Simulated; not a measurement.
# Hg2La2Cs2Se6, PBE: a self-consistent calculation at fixed positions

Program: an electronic-structure code (development build), plane waves with its own PAW datasets. The cell is a slab in vacuum. It was generated, and needn't be a real material.

## Input

Lengths are in Å, energies in eV and positions fractional. Keys for the starting density, mixing and convergence are left out.

```yaml
crystal:
  lattice:
    - [8.193108, 0.0, 0.0]
    - [-0.15011, 11.431853, 0.0]
    - [0.0, 0.0, 12.802637]
  atoms:
    - { symbol: Hg, position: [0.223687, 0.740128, 0.309539] }
    - { symbol: Hg, position: [0.072561, 0.249658, 0.324294] }
    - { symbol: La, position: [0.053947, 0.988855, 0.152133] }
    - { symbol: La, position: [0.050583, 0.508037, 0.143273] }
    - { symbol: Cs, position: [0.545191, 0.742992, 0.058265] }
    - { symbol: Cs, position: [0.579814, 0.239298, 0.237312] }
    - { symbol: Se, position: [0.392228, 0.943803, 0.26612] }
    - { symbol: Se, position: [0.765724, 0.456914, 0.019282] }
    - { symbol: Se, position: [0.72526, 0.050436, 0.021421] }
    - { symbol: Se, position: [0.384808, 0.560542, 0.27129] }
    - { symbol: Se, position: [0.951271, 0.747397, 0.163229] }
    - { symbol: Se, position: [0.193503, 0.248342, 0.113769] }
kpoints:
  mp_grid: { grid: [3, 2, 1], shift: [0.0, 0.0, 0.0] }
magnetization:
  spin_polarized: false
scf:
  occupations: { method: fermi_dirac }
  lower_state_search: "off"
hamiltonian:
  pseudopotentials: { kind: paw }
  xc: pbe
basis:
  ecutwfc: 420
```

## Result

- Free energy: -84290.3087 eV per cell, -7024.1924 eV per atom (its zero depends on the PAW datasets)
- Energy extrapolated to zero smearing: -84290.0700 eV per cell
- Valence electrons: 176
- k-points at the start of the run: 4
- Spin: not polarised

Electrons near each atom are the smooth valence density's integral over a sphere (radii in Å: Hg 1.40, La 1.40, Cs 1.40, Se 1.40). The spheres may overlap, only waves up to 11 Å⁻¹ are summed, and the values aren't ionic charges.

| Atom | Electrons |
|---|---|
| Hg 1 | 18.54 |
| Hg 2 | 18.49 |
| La 3 | 8.08 |
| La 4 | 8.13 |
| Cs 5 | 6.68 |
| Cs 6 | 6.68 |
| Se 7 | 14.84 |
| Se 8 | 14.82 |
| Se 9 | 14.73 |
| Se 10 | 14.92 |
| Se 11 | 15.03 |
| Se 12 | 14.88 |

Long-wave Fourier components of the smooth valence density, as its integral over the cell times exp(-iG·r), in electrons:

| h k l | d, Å | Re | Im |
|---|---|---|---|
| 0 0 1 | 12.803 | 52.2 | -122 |
| 0 1 0 | 11.432 | -1.13 | 3.12 |
| 0 1 1 | 8.527 | 9.58 | -5.09 |
| 0 1 -1 | 8.527 | -9.77 | -5.28 |
| 1 0 0 | 8.192 | 18.9 | -25.6 |
| 1 0 1 | 6.901 | -37.1 | 18.2 |
| 1 0 -1 | 6.901 | 52.5 | 46.9 |
| 1 -1 0 | 6.701 | -13.0 | 12.6 |
| 1 1 0 | 6.618 | 3.60 | -10.8 |
| 0 0 2 | 6.401 | -34.8 | -23.4 |
| 1 -1 1 | 5.937 | 13.1 | 1.13 |
| 1 -1 -1 | 5.937 | -2.70 | -15.4 |
| 1 1 1 | 5.879 | -18.4 | -0.76 |
| 1 1 -1 | 5.879 | -7.76 | 10.1 |

This state isn't known to be the ground state.
